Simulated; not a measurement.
# Nd2Pb6, PBE: a self-consistent calculation at fixed positions

Program: an electronic-structure code (development build), plane waves with its own PAW datasets. The cell matches entry 1523882 of the Crystallography Open Database, at 0.974 times its volume per atom.

## Input

Lengths are in Å, energies in eV and positions fractional. Keys for the starting density, mixing and convergence are left out.

```yaml
crystal:
  lattice:
    - [4.80889461, 4.80889461, 0.0]
    - [4.80889461, -4.80889461, 0.0]
    - [0.0, 0.0, 4.80889461]
  atoms:
    - { symbol: Nd, position: [0.0, 0.0, 0.0], spin: 3.0 }
    - { symbol: Nd, position: [0.5, 0.5, 0.0], spin: -3.0 }
    - { symbol: Pb, position: [0.25, 0.75, 0.5] }
    - { symbol: Pb, position: [0.75, 0.25, 0.5] }
    - { symbol: Pb, position: [0.25, 0.25, 0.5] }
    - { symbol: Pb, position: [0.75, 0.75, 0.5] }
    - { symbol: Pb, position: [0.0, 0.5, 0.0] }
    - { symbol: Pb, position: [0.5, 0.0, 0.0] }
kpoints:
  mp_grid: { grid: [3, 3, 4], shift: [0.0, 0.0, 0.0] }
magnetization:
  spin_polarized: true
scf:
  occupations: { method: tetrahedron }
hamiltonian:
  pseudopotentials: { kind: paw }
  xc: pbe
basis:
  ecutwfc: 420
```

## Result

- Free energy: -86103.5856 eV per cell, -10762.9482 eV per atom (its zero depends on the PAW datasets)
- Valence electrons: 112
- k-points at the start of the run: 19 (the crystal's symmetry wasn't imposed)
- Spin: collinear
- Total spin moment of the cell: about 0.0 μB

Electrons near each atom are the smooth valence density's integral over a sphere (radii in Å: Nd 1.40, Pb 1.40). The spheres may overlap, only waves up to 11 Å⁻¹ are summed, and the values aren't ionic charges. The spin moments are the program's own, from other spheres that don't overlap.

| Atom | Electrons | Spin moment, μB |
|---|---|---|
| Nd 1 | 11.61 | 3.47 |
| Nd 2 | 11.61 | -3.47 |
| Pb 3 | 12.08 | 0.00 |
| Pb 4 | 12.08 | 0.00 |
| Pb 5 | 12.08 | 0.00 |
| Pb 6 | 12.08 | 0.00 |
| Pb 7 | 12.08 | 0.00 |
| Pb 8 | 12.08 | 0.00 |

Long-wave Fourier components of the smooth valence density, as its integral over the cell times exp(-iG·r), in electrons:

| h k l | d, Å | Re | Im |
|---|---|---|---|
| 0 0 1 | 4.809 | -1.21 | 0.00 |
| 1 1 0 | 4.809 | -1.22 | 0.00 |
| 1 -1 0 | 4.809 | -1.22 | 0.00 |
| 0 2 0 | 3.400 | -1.81 | 0.00 |
| 1 1 1 | 3.400 | -1.81 | 0.00 |
| 1 1 -1 | 3.400 | -1.80 | 0.00 |
| 1 -1 1 | 3.400 | -1.80 | 0.00 |
| 1 -1 -1 | 3.400 | -1.81 | 0.00 |
| 2 0 0 | 3.400 | -1.81 | 0.00 |
| 0 2 1 | 2.776 | 53.0 | 0.00 |
| 0 2 -1 | 2.776 | 53.0 | 0.00 |
| 2 0 1 | 2.776 | 53.0 | 0.00 |
| 2 0 -1 | 2.776 | 53.0 | 0.00 |
| 0 0 2 | 2.404 | 43.6 | 0.00 |

This state isn't known to be the ground state. An open f shell has many self-consistent states, and a run often ends in a higher one.
